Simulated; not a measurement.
# Se4Al4P4, RPBE: a self-consistent calculation at fixed positions

Program: an electronic-structure code (development build), plane waves with its own PAW datasets. The cell is a known structure type with other elements put in, at an estimated volume. It was generated, and needn't be a real material.

## Input

Lengths are in Å, energies in eV and positions fractional. Keys for the starting density, mixing and convergence are left out.

```yaml
crystal:
  lattice:
    - [9.547738, 0.0, 0.0]
    - [0.0, 6.081963, 0.0]
    - [0.0, 0.0, 3.930062]
  atoms:
    - { symbol: Se, position: [0.4216, 0.2332, 0.25] }
    - { symbol: Se, position: [0.5784, 0.7668, 0.75] }
    - { symbol: Se, position: [0.9216, 0.2668, 0.25] }
    - { symbol: Se, position: [0.0784, 0.7332, 0.75] }
    - { symbol: Al, position: [0.1647, 0.0328, 0.25] }
    - { symbol: Al, position: [0.8353, 0.9672, 0.75] }
    - { symbol: Al, position: [0.6647, 0.4672, 0.25] }
    - { symbol: Al, position: [0.3353, 0.5328, 0.75] }
    - { symbol: P, position: [0.469, 0.096, 0.75] }
    - { symbol: P, position: [0.531, 0.904, 0.25] }
    - { symbol: P, position: [0.969, 0.404, 0.75] }
    - { symbol: P, position: [0.031, 0.596, 0.25] }
kpoints:
  mp_grid: { grid: [2, 3, 5], shift: [0.0, 0.5, 0.5] }
magnetization:
  spin_polarized: false
scf:
  occupations: { method: fermi_dirac }
  lower_state_search: "off"
hamiltonian:
  pseudopotentials: { kind: paw }
  xc: rpbe
basis:
  ecutwfc: 420
```

## Result

- Free energy: -27082.4808 eV per cell, -2256.8734 eV per atom (its zero depends on the PAW datasets)
- Energy extrapolated to zero smearing: -27082.3862 eV per cell
- Valence electrons: 96
- k-points at the start of the run: 12
- Spin: not polarised

Electrons near each atom are the smooth valence density's integral over a sphere (radii in Å: Se 1.40, Al 1.40, P 1.39). The spheres may overlap, only waves up to 11 Å⁻¹ are summed, and the values aren't ionic charges.

| Atom | Electrons |
|---|---|
| Se 1 | 15.65 |
| Se 2 | 15.65 |
| Se 3 | 15.65 |
| Se 4 | 15.65 |
| Al 5 | 1.78 |
| Al 6 | 1.78 |
| Al 7 | 1.78 |
| Al 8 | 1.78 |
| P 9 | 5.32 |
| P 10 | 5.32 |
| P 11 | 5.32 |
| P 12 | 5.32 |

Long-wave Fourier components of the smooth valence density, as its integral over the cell times exp(-iG·r), in electrons:

| h k l | d, Å | Re | Im |
|---|---|---|---|
| 1 1 0 | 5.130 | -13.1 | 0.00 |
| 1 -1 0 | 5.130 | -13.1 | 0.00 |
| 2 0 0 | 4.774 | 39.0 | 0.00 |
| 2 1 0 | 3.755 | 42.0 | 0.00 |
| 2 -1 0 | 3.755 | -42.0 | 0.00 |
| 0 1 1 | 3.301 | -41.3 | 0.00 |
| 0 1 -1 | 3.301 | 41.3 | 0.00 |
| 1 1 1 | 3.120 | -2.60 | 0.00 |
| 1 1 -1 | 3.120 | 2.60 | 0.00 |
| 1 -1 1 | 3.120 | -2.60 | 0.00 |
| 1 -1 -1 | 3.120 | 2.60 | 0.00 |
| 0 2 0 | 3.041 | -38.3 | 0.00 |
| 2 0 1 | 3.034 | 32.0 | 0.00 |
| 2 0 -1 | 3.034 | -32.0 | 0.00 |

This state isn't known to be the ground state.
